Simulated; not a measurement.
# IrCe2In8Ge, a composed functional: a self-consistent calculation at fixed positions

Program: an electronic-structure code (development build), plane waves with its own PAW datasets. The cell is a crystal's, with a point defect. It was generated, and needn't be a real material.

## Input

Lengths are in Å, energies in eV and positions fractional. Keys for the starting density, mixing and convergence are left out.

```yaml
crystal:
  lattice:
    - [4.693216, -0.100618, -0.096171]
    - [-0.100618, 4.929316, -0.008525]
    - [-0.251082, -0.022256, 12.886831]
  atoms:
    - { symbol: Ir, position: [0.033102, 0.016784, 0.507682] }
    - { symbol: Ce, position: [0.014767, 0.970062, 0.807807] }
    - { symbol: Ce, position: [0.998613, 0.986987, 0.195839] }
    - { symbol: In, position: [0.504761, 0.978841, 0.995751] }
    - { symbol: In, position: [0.98648, 0.513628, 0.997033] }
    - { symbol: In, position: [0.979154, 0.476807, 0.622347] }
    - { symbol: In, position: [0.525981, 0.977565, 0.615454] }
    - { symbol: In, position: [0.998647, 0.479884, 0.382045] }
    - { symbol: In, position: [0.53067, 0.994999, 0.375729] }
    - { symbol: In, position: [0.486938, 0.513995, 0.797068] }
    - { symbol: In, position: [0.530911, 0.473524, 0.194921] }
    - { symbol: Ge, position: [0.643781, 0.598742, 0.500043] }
kpoints:
  mp_grid: { grid: [4, 4, 2], shift: [0.5, 0.0, 0.0] }
magnetization:
  spin_polarized: false
scf:
  occupations: { method: gaussian, width: 0.0125 }
  lower_state_search: standard
hamiltonian:
  pseudopotentials: { kind: paw }
  xc: { exchange: r2scan, correlation: pbe }
basis:
  ecutwfc: 500
```

## Result

- Free energy: -74319.4835 eV per cell, -6193.2903 eV per atom (its zero depends on the PAW datasets)
- Energy extrapolated to zero smearing: -74319.4830 eV per cell
- Valence electrons: 159
- k-points at the start of the run: 16
- Spin: not polarised

Electrons near each atom are the smooth valence density's integral over a sphere (radii in Å: Ir 1.40, Ce 1.40, In 1.40, Ge 1.40). The spheres may overlap, only waves up to 11 Å⁻¹ are summed, and the values aren't ionic charges.

| Atom | Electrons |
|---|---|
| Ir 1 | 15.99 |
| Ce 2 | 9.27 |
| Ce 3 | 9.26 |
| In 4 | 11.38 |
| In 5 | 11.35 |
| In 6 | 11.66 |
| In 7 | 11.61 |
| In 8 | 11.57 |
| In 9 | 11.53 |
| In 10 | 11.40 |
| In 11 | 11.39 |
| Ge 12 | 13.49 |

Long-wave Fourier components of the smooth valence density, as its integral over the cell times exp(-iG·r), in electrons:

| h k l | d, Å | Re | Im |
|---|---|---|---|
| 0 0 1 | 12.879 | -25.9 | 1.23 |
| 0 0 2 | 6.439 | 20.6 | -0.98 |
| 0 1 0 | 4.926 | -0.43 | 8.07 |
| 1 0 0 | 4.687 | 1.62 | 13.0 |
| 0 1 -1 | 4.608 | -1.32 | -1.72 |
| 0 1 1 | 4.594 | -8.74 | -2.38 |
| 1 0 -1 | 4.463 | -9.86 | -9.21 |
| 1 0 1 | 4.349 | -4.18 | -7.82 |
| 0 0 3 | 4.293 | -8.71 | 2.98 |
| 0 1 -2 | 3.921 | 9.42 | 6.34 |
| 0 1 2 | 3.904 | 6.74 | 6.23 |
| 1 0 -2 | 3.864 | 7.28 | 7.43 |
| 1 0 2 | 3.719 | 12.3 | 6.49 |
| 1 -1 0 | 3.469 | -1.47 | -2.12 |

This state isn't known to be the ground state.
